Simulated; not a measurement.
# Mo4Li4S8, PBE: a self-consistent calculation at fixed positions

Program: an electronic-structure code (development build), plane waves with its own PAW datasets. The cell is strained, with displaced atoms. It was generated, and needn't be a real material.

## Input

Lengths are in Å, energies in eV and positions fractional. Keys for the starting density, mixing and convergence are left out.

```yaml
crystal:
  lattice:
    - [3.792032, 5.655727, -0.045522]
    - [-3.251024, 5.675198, -0.053066]
    - [0.108714, 0.184736, 6.259837]
  atoms:
    - { symbol: Mo, position: [0.495392, 0.215789, 0.508943] }
    - { symbol: Mo, position: [0.486818, 0.756795, 0.487479] }
    - { symbol: Li, position: [0.03689, 0.722366, 0.027747] }
    - { symbol: Li, position: [0.980602, 0.260699, 0.978055] }
    - { symbol: Mo, position: [0.912096, 0.801163, 0.473827] }
    - { symbol: Mo, position: [0.082519, 0.180901, 0.514947] }
    - { symbol: S, position: [0.103305, 0.437144, 0.765049] }
    - { symbol: S, position: [0.903653, 0.570957, 0.251575] }
    - { symbol: S, position: [0.694849, 0.88434, 0.790503] }
    - { symbol: S, position: [0.310303, 0.111474, 0.216219] }
    - { symbol: S, position: [0.141332, 0.875241, 0.76728] }
    - { symbol: S, position: [0.865048, 0.123256, 0.23031] }
    - { symbol: S, position: [0.681906, 0.380117, 0.742588] }
    - { symbol: S, position: [0.312052, 0.61669, 0.268359] }
    - { symbol: Li, position: [0.532592, 0.206889, 0.99322] }
    - { symbol: Li, position: [0.458359, 0.814871, 0.986197] }
kpoints:
  mp_grid: { grid: [3, 3, 3], shift: [0.0, 0.0, 0.0] }
magnetization:
  spin_polarized: false
scf:
  occupations: { method: tetrahedron }
  lower_state_search: "off"
hamiltonian:
  pseudopotentials: { kind: paw }
  xc: pbe
basis:
  ecutwfc: 420
```

## Result

- Free energy: -27868.2675 eV per cell, -1741.7667 eV per atom (its zero depends on the PAW datasets)
- Valence electrons: 116
- k-points at the start of the run: 14
- Spin: not polarised

Electrons near each atom are the smooth valence density's integral over a sphere (radii in Å: Mo 1.40, Li 1.40, S 1.32). The spheres may overlap, only waves up to 11 Å⁻¹ are summed, and the values aren't ionic charges.

| Atom | Electrons |
|---|---|
| Mo 1 | 12.41 |
| Mo 2 | 12.49 |
| Li 3 | 3.63 |
| Li 4 | 3.57 |
| Mo 5 | 12.93 |
| Mo 6 | 12.76 |
| S 7 | 5.44 |
| S 8 | 5.70 |
| S 9 | 5.50 |
| S 10 | 5.56 |
| S 11 | 5.45 |
| S 12 | 5.44 |
| S 13 | 5.36 |
| S 14 | 5.47 |
| Li 15 | 3.07 |
| Li 16 | 3.14 |

Long-wave Fourier components of the smooth valence density, as the integral over the cell of the density times exp(-iG·r), in electrons:

| h k l | d, Å | Re | Im |
|---|---|---|---|
| 0 0 1 | 6.261 | -34.4 | -0.85 |
| 1 0 0 | 6.100 | 3.68 | -1.71 |
| 0 1 0 | 5.861 | 11.0 | 0.89 |
| 1 1 0 | 5.665 | -5.74 | -0.01 |
| 1 0 1 | 4.428 | 0.84 | -0.23 |
| 1 0 -1 | 4.313 | 6.12 | 1.75 |
| 0 1 -1 | 4.287 | -9.46 | -0.92 |
| 0 1 1 | 4.271 | -4.49 | -1.02 |
| 1 1 1 | 4.245 | 4.08 | 0.99 |
| 1 1 -1 | 4.158 | 2.71 | 0.34 |
| 1 -1 0 | 3.518 | 4.14 | -0.63 |
| 2 1 0 | 3.391 | -10.7 | -0.55 |
| 1 2 0 | 3.268 | -1.93 | 0.18 |
| 0 0 2 | 3.131 | 17.0 | 3.00 |

This state isn't known to be the ground state.
